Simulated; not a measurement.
# SBrH, r2SCAN: a self-consistent calculation at fixed positions

Program: an electronic-structure code (development build), plane waves with its own PAW datasets. The system is an isolated atom, molecule or cluster in a periodic box.

## Input

Lengths are in Å, energies in eV and positions fractional. Keys for the starting density, mixing and convergence are left out.

```yaml
crystal:
  lattice:
    - [13.587807, 0.0, 0.0]
    - [0.0, 12.421182, 0.0]
    - [0.0, 0.0, 12.313437]
  atoms:
    - { symbol: S, position: [0.547899915, 0.554510921, 0.458154001] }
    - { symbol: Br, position: [0.407240166, 0.498096114, 0.550612832] }
    - { symbol: H, position: [0.592759834, 0.445489079, 0.449387168] }
kpoints:
  mp_grid: { grid: [1, 1, 1], shift: [0.0, 0.0, 0.0] }
magnetization:
  spin_polarized: false
scf:
  occupations: { method: fixed }
  lower_state_search: "off"
hamiltonian:
  pseudopotentials: { kind: paw }
  xc: r2scan
basis:
  ecutwfc: 500
```

## Result

- Free energy: -3714.0536 eV per cell, -1238.0179 eV per atom (its zero depends on the PAW datasets)
- Valence electrons: 14
- k-points at the start of the run: 1
- Spin: not polarised

Electrons near each atom are the smooth valence density's integral over a sphere (radii in Å: S 1.32, Br 1.40, H 0.66). The spheres may overlap, only waves up to 11 Å⁻¹ are summed, and the values aren't ionic charges.

| Atom | Electrons |
|---|---|
| S 1 | 5.19 |
| Br 2 | 5.98 |
| H 3 | 0.63 |

Long-wave Fourier components of the smooth valence density, as its integral over the cell times exp(-iG·r), in electrons:

| h k l | d, Å | Re | Im |
|---|---|---|---|
| 1 0 0 | 13.588 | -11.9 | -1.52 |
| 0 1 0 | 12.421 | -12.9 | 1.57 |
| 0 0 1 | 12.313 | -12.7 | 0.33 |
| 1 1 0 | 9.168 | 10.6 | 0.07 |
| 1 -1 0 | 9.168 | 11.4 | 2.99 |
| 1 0 1 | 9.124 | 12.4 | 1.24 |
| 1 0 -1 | 9.124 | 9.20 | 1.42 |
| 0 1 1 | 8.745 | 12.1 | -1.81 |
| 0 1 -1 | 8.745 | 11.3 | -1.04 |
| 1 1 1 | 7.354 | -11.4 | 0.21 |
| 1 1 -1 | 7.354 | -7.69 | -0.25 |
| 1 -1 1 | 7.354 | -11.5 | -2.59 |
| 1 -1 -1 | 7.354 | -9.24 | -2.74 |
| 2 0 0 | 6.794 | 6.91 | 1.81 |

This state isn't known to be the ground state.
